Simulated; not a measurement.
# PtGd2Br6, BLYP: a self-consistent calculation at fixed positions

Program: an electronic-structure code (development build), plane waves with its own PAW datasets. The cell is a known structure type with other elements put in, at an estimated volume. It was generated, and needn't be a real material.

## Input

Lengths are in Å, energies in eV and positions fractional. Keys for the starting density, mixing and convergence are left out.

```yaml
crystal:
  lattice:
    - [0.0, 5.118066, 5.118066]
    - [5.118066, 0.0, 5.118066]
    - [5.118066, 5.118066, 0.0]
  atoms:
    - { symbol: Pt, position: [0.0, 0.0, 0.0] }
    - { symbol: Gd, position: [0.25, 0.25, 0.25] }
    - { symbol: Gd, position: [0.75, 0.75, 0.75] }
    - { symbol: Br, position: [0.76, 0.24, 0.24] }
    - { symbol: Br, position: [0.24, 0.76, 0.24] }
    - { symbol: Br, position: [0.24, 0.76, 0.76] }
    - { symbol: Br, position: [0.76, 0.24, 0.76] }
    - { symbol: Br, position: [0.24, 0.24, 0.76] }
    - { symbol: Br, position: [0.76, 0.76, 0.24] }
kpoints:
  mp_grid: { grid: [3, 3, 3], shift: [0.0, 0.0, 0.0] }
magnetization:
  spin_polarized: false
scf:
  occupations: { method: fermi_dirac }
  lower_state_search: "off"
hamiltonian:
  pseudopotentials: { kind: paw }
  xc: blyp
basis:
  ecutwfc: 420
```

## Result

- Free energy: -48019.3481 eV per cell, -5335.4831 eV per atom (its zero depends on the PAW datasets)
- Energy extrapolated to zero smearing: -48018.7783 eV per cell
- Valence electrons: 96
- k-points at the start of the run: 4
- Spin: not polarised

Electrons near each atom are the smooth valence density's integral over a sphere (radii in Å: Pt 1.40, Gd 1.40, Br 1.40). The spheres may overlap, only waves up to 11 Å⁻¹ are summed, and the values aren't ionic charges.

| Atom | Electrons |
|---|---|
| Pt 1 | 17.30 |
| Gd 2 | 15.72 |
| Gd 3 | 15.72 |
| Br 4 | 6.17 |
| Br 5 | 6.17 |
| Br 6 | 6.17 |
| Br 7 | 6.17 |
| Br 8 | 6.17 |
| Br 9 | 6.17 |

Long-wave Fourier components of the smooth valence density, as its integral over the cell times exp(-iG·r), in electrons:

| h k l | d, Å | Re | Im |
|---|---|---|---|
| 0 0 1 | 5.910 | 17.6 | 0.00 |
| 0 1 0 | 5.910 | 17.6 | 0.00 |
| 1 0 0 | 5.910 | 17.6 | 0.00 |
| 1 1 1 | 5.910 | 17.6 | 0.00 |
| 0 1 1 | 5.118 | -3.10 | 0.00 |
| 1 0 1 | 5.118 | -3.10 | 0.00 |
| 1 1 0 | 5.118 | -3.10 | 0.00 |
| 1 1 2 | 3.619 | 29.2 | 0.00 |
| 1 -1 0 | 3.619 | 29.2 | 0.00 |
| 1 2 1 | 3.619 | 29.2 | 0.00 |
| 2 1 1 | 3.619 | 29.2 | 0.00 |
| 0 1 -1 | 3.619 | 29.2 | 0.00 |
| 1 0 -1 | 3.619 | 29.2 | 0.00 |
| 0 2 1 | 3.086 | 10.8 | 0.00 |

A later search on this cell and these settings reached a state 26 meV per atom lower, so the state above isn't the ground state.
